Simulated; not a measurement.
# Au3B3Cd3, r2SCAN: a self-consistent calculation at fixed positions

Program: an electronic-structure code (development build), plane waves with its own PAW datasets. The cell is a known structure type with other elements put in, at an estimated volume. It was generated, and needn't be a real material.

## Input

Lengths are in Å, energies in eV and positions fractional. Keys for the starting density, mixing and convergence are left out.

```yaml
crystal:
  lattice:
    - [7.125676, 0.0, 0.0]
    - [-3.562838, 6.171018, 0.0]
    - [0.0, 0.0, 3.262751]
  atoms:
    - { symbol: Au, position: [0.0, 0.0, 0.0] }
    - { symbol: Au, position: [0.3333, 0.6667, 0.5] }
    - { symbol: Au, position: [0.6667, 0.3333, 0.5] }
    - { symbol: B, position: [0.2816, 0.0, 0.5] }
    - { symbol: B, position: [0.7184, 0.7184, 0.5] }
    - { symbol: B, position: [0.0, 0.2816, 0.5] }
    - { symbol: Cd, position: [0.6152, 0.0, 0.0] }
    - { symbol: Cd, position: [0.3848, 0.3848, 0.0] }
    - { symbol: Cd, position: [0.0, 0.6152, 0.0] }
kpoints:
  mp_grid: { grid: [3, 3, 6], shift: [0.0, 0.0, 0.5] }
magnetization:
  spin_polarized: false
scf:
  occupations: { method: cold, width: 0.0753 }
  lower_state_search: "off"
hamiltonian:
  pseudopotentials: { kind: paw }
  xc: r2scan
basis:
  ecutwfc: 500
```

## Result

- Free energy: -64757.1168 eV per cell, -7195.2352 eV per atom (its zero depends on the PAW datasets)
- Energy extrapolated to zero smearing: -64757.1150 eV per cell
- Valence electrons: 126
- k-points at the start of the run: 12
- Spin: not polarised

Electrons near each atom are the smooth valence density's integral over a sphere (radii in Å: Au 1.40, B 1.15, Cd 1.40). The spheres may overlap, only waves up to 11 Å⁻¹ are summed, and the values aren't ionic charges.

| Atom | Electrons |
|---|---|
| Au 1 | 17.90 |
| Au 2 | 18.01 |
| Au 3 | 18.01 |
| B 4 | 2.22 |
| B 5 | 2.22 |
| B 6 | 2.22 |
| Cd 7 | 18.83 |
| Cd 8 | 18.82 |
| Cd 9 | 18.83 |

Long-wave Fourier components of the smooth valence density, as its integral over the cell times exp(-iG·r), in electrons:

| h k l | d, Å | Re | Im |
|---|---|---|---|
| 0 1 0 | 6.171 | -7.43 | 0.00 |
| 1 0 0 | 6.171 | -7.43 | 0.00 |
| 1 -1 0 | 6.171 | -7.45 | 0.00 |
| 1 1 0 | 3.563 | 17.5 | 30.6 |
| 1 -2 0 | 3.563 | 17.5 | 30.6 |
| 2 -1 0 | 3.563 | 17.5 | -30.6 |
| 0 0 1 | 3.263 | 25.6 | 0.00 |
| 0 2 0 | 3.086 | 15.9 | 0.00 |
| 2 0 0 | 3.086 | 15.9 | 0.00 |
| 2 -2 0 | 3.086 | 15.9 | 0.00 |
| 0 1 1 | 2.884 | 15.3 | 0.00 |
| 0 1 -1 | 2.884 | 15.3 | 0.00 |
| 1 0 1 | 2.884 | 15.3 | 0.00 |
| 1 0 -1 | 2.884 | 15.3 | 0.00 |

This state isn't known to be the ground state.
